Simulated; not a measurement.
# ZnGa2Au4, r2SCAN: a self-consistent calculation at fixed positions

Program: an electronic-structure code (development build), plane waves with its own PAW datasets. The cell is a crystal's, with a point defect. It was generated, and needn't be a real material.

## Input

Lengths are in Å, energies in eV and positions fractional. Keys for the starting density, mixing and convergence are left out.

```yaml
crystal:
  lattice:
    - [3.714468, 0.072692, -0.053933]
    - [-1.794281, 3.050856, 0.00928]
    - [-0.177947, -0.067382, 11.920746]
  atoms:
    - { symbol: Zn, position: [0.003619, 0.001761, 0.49863] }
    - { symbol: Ga, position: [0.350432, 0.676382, 0.209743] }
    - { symbol: Ga, position: [0.678252, 0.347415, 0.789411] }
    - { symbol: Au, position: [0.323815, 0.660052, 0.870635] }
    - { symbol: Au, position: [0.666984, 0.340758, 0.128803] }
    - { symbol: Au, position: [0.329255, 0.662714, 0.391078] }
    - { symbol: Au, position: [0.668504, 0.328536, 0.605378] }
kpoints:
  mp_grid: { grid: [6, 6, 2], shift: [0.5, 0.5, 0.5] }
magnetization:
  spin_polarized: false
scf:
  occupations: { method: fermi_dirac, width: 0.0534 }
  lower_state_search: "off"
hamiltonian:
  pseudopotentials: { kind: paw }
  xc: r2scan
basis:
  ecutwfc: 500
```

## Result

- Free energy: -63557.4470 eV per cell, -9079.6353 eV per atom (its zero depends on the PAW datasets)
- Energy extrapolated to zero smearing: -63557.4404 eV per cell
- Valence electrons: 114
- k-points at the start of the run: 36
- Spin: not polarised

Electrons near each atom are the smooth valence density's integral over a sphere (radii in Å: Zn 1.40, Ga 1.40, Au 1.40). The spheres may overlap, only waves up to 11 Å⁻¹ are summed, and the values aren't ionic charges.

| Atom | Electrons |
|---|---|
| Zn 1 | 11.87 |
| Ga 2 | 13.05 |
| Ga 3 | 12.97 |
| Au 4 | 18.09 |
| Au 5 | 18.11 |
| Au 6 | 18.17 |
| Au 7 | 18.15 |

Long-wave Fourier components of the smooth valence density, as its integral over the cell times exp(-iG·r), in electrons:

| h k l | d, Å | Re | Im |
|---|---|---|---|
| 0 0 1 | 11.916 | -8.83 | -0.36 |
| 0 0 2 | 5.958 | -4.00 | 0.23 |
| 0 0 3 | 3.972 | -32.9 | -0.06 |
| 1 0 0 | 3.237 | -24.8 | 0.23 |
| 1 0 -1 | 3.149 | 3.39 | -1.70 |
| 1 -1 0 | 3.126 | -24.6 | -0.09 |
| 1 0 1 | 3.100 | -22.6 | 1.83 |
| 0 1 0 | 3.085 | -25.7 | 0.30 |
| 1 -1 -1 | 3.038 | -22.2 | 0.80 |
| 1 -1 1 | 3.009 | 4.21 | -1.12 |
| 0 1 -1 | 2.994 | -23.6 | 1.43 |
| 0 1 1 | 2.979 | 3.11 | -0.06 |
| 0 0 4 | 2.979 | -26.0 | -0.71 |
| 1 0 -2 | 2.882 | -17.5 | -1.96 |

This state isn't known to be the ground state.
